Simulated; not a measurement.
# Ni5Pr, PBE: a self-consistent calculation at fixed positions

Program: an electronic-structure code (development build), plane waves with its own PAW datasets. The cell is a known structure type with other elements put in, then strained and with its atoms displaced. It was generated, and needn't be a real material.

## Input

Lengths are in Å, energies in eV and positions fractional. Keys for the starting density, mixing and convergence are left out.

```yaml
crystal:
  lattice:
    - [-0.094168, 3.578682, 3.731949]
    - [3.626981, 0.001172, 3.636608]
    - [3.708427, 3.564787, -0.080273]
  atoms:
    - { symbol: Ni, position: [0.225847, 0.291114, 0.215296] }
    - { symbol: Pr, position: [0.058404, 0.945907, 0.984927] }
    - { symbol: Ni, position: [0.690791, 0.538949, 0.644341] }
    - { symbol: Ni, position: [0.179288, 0.635977, 0.57743] }
    - { symbol: Ni, position: [0.577976, 0.599178, 0.11758] }
    - { symbol: Ni, position: [0.661719, 0.186467, 0.565848] }
kpoints:
  mp_grid: { grid: [4, 4, 4], shift: [0.0, 0.5, 0.0] }
magnetization:
  spin_polarized: false
scf:
  occupations: { method: fermi_dirac }
  lower_state_search: "off"
hamiltonian:
  pseudopotentials: { kind: paw }
  xc: pbe
basis:
  ecutwfc: 420
```

## Result

- Free energy: -36131.9446 eV per cell, -6021.9908 eV per atom (its zero depends on the PAW datasets)
- Energy extrapolated to zero smearing: -36131.6666 eV per cell
- Valence electrons: 103
- k-points at the start of the run: 32
- Spin: not polarised

Electrons near each atom are the smooth valence density's integral over a sphere (radii in Å: Ni 1.38, Pr 1.40). The spheres may overlap, only waves up to 11 Å⁻¹ are summed, and the values aren't ionic charges.

| Atom | Electrons |
|---|---|
| Ni 1 | 17.22 |
| Pr 2 | 10.53 |
| Ni 3 | 17.69 |
| Ni 4 | 17.53 |
| Ni 5 | 17.65 |
| Ni 6 | 17.68 |

Long-wave Fourier components of the smooth valence density, as its integral over the cell times exp(-iG·r), in electrons:

| h k l | d, Å | Re | Im |
|---|---|---|---|
| 1 0 0 | 4.311 | -10.8 | 2.58 |
| 0 0 1 | 4.288 | -14.4 | 0.89 |
| 1 1 1 | 4.171 | -12.3 | -5.53 |
| 0 1 0 | 4.169 | -28.0 | -2.05 |
| 1 1 0 | 3.721 | 15.5 | -0.93 |
| 0 1 1 | 3.712 | -1.72 | 5.02 |
| 1 0 1 | 3.571 | -16.8 | -5.86 |
| 1 0 -1 | 2.692 | 17.2 | -9.42 |
| 2 1 1 | 2.582 | 13.3 | 15.7 |
| 1 -1 0 | 2.578 | 9.89 | -4.90 |
| 0 1 -1 | 2.571 | 15.3 | 5.67 |
| 1 1 2 | 2.569 | 17.7 | 3.52 |
| 1 2 1 | 2.568 | 17.7 | 6.25 |
| 2 1 0 | 2.267 | 13.0 | 28.4 |

This state isn't known to be the ground state.
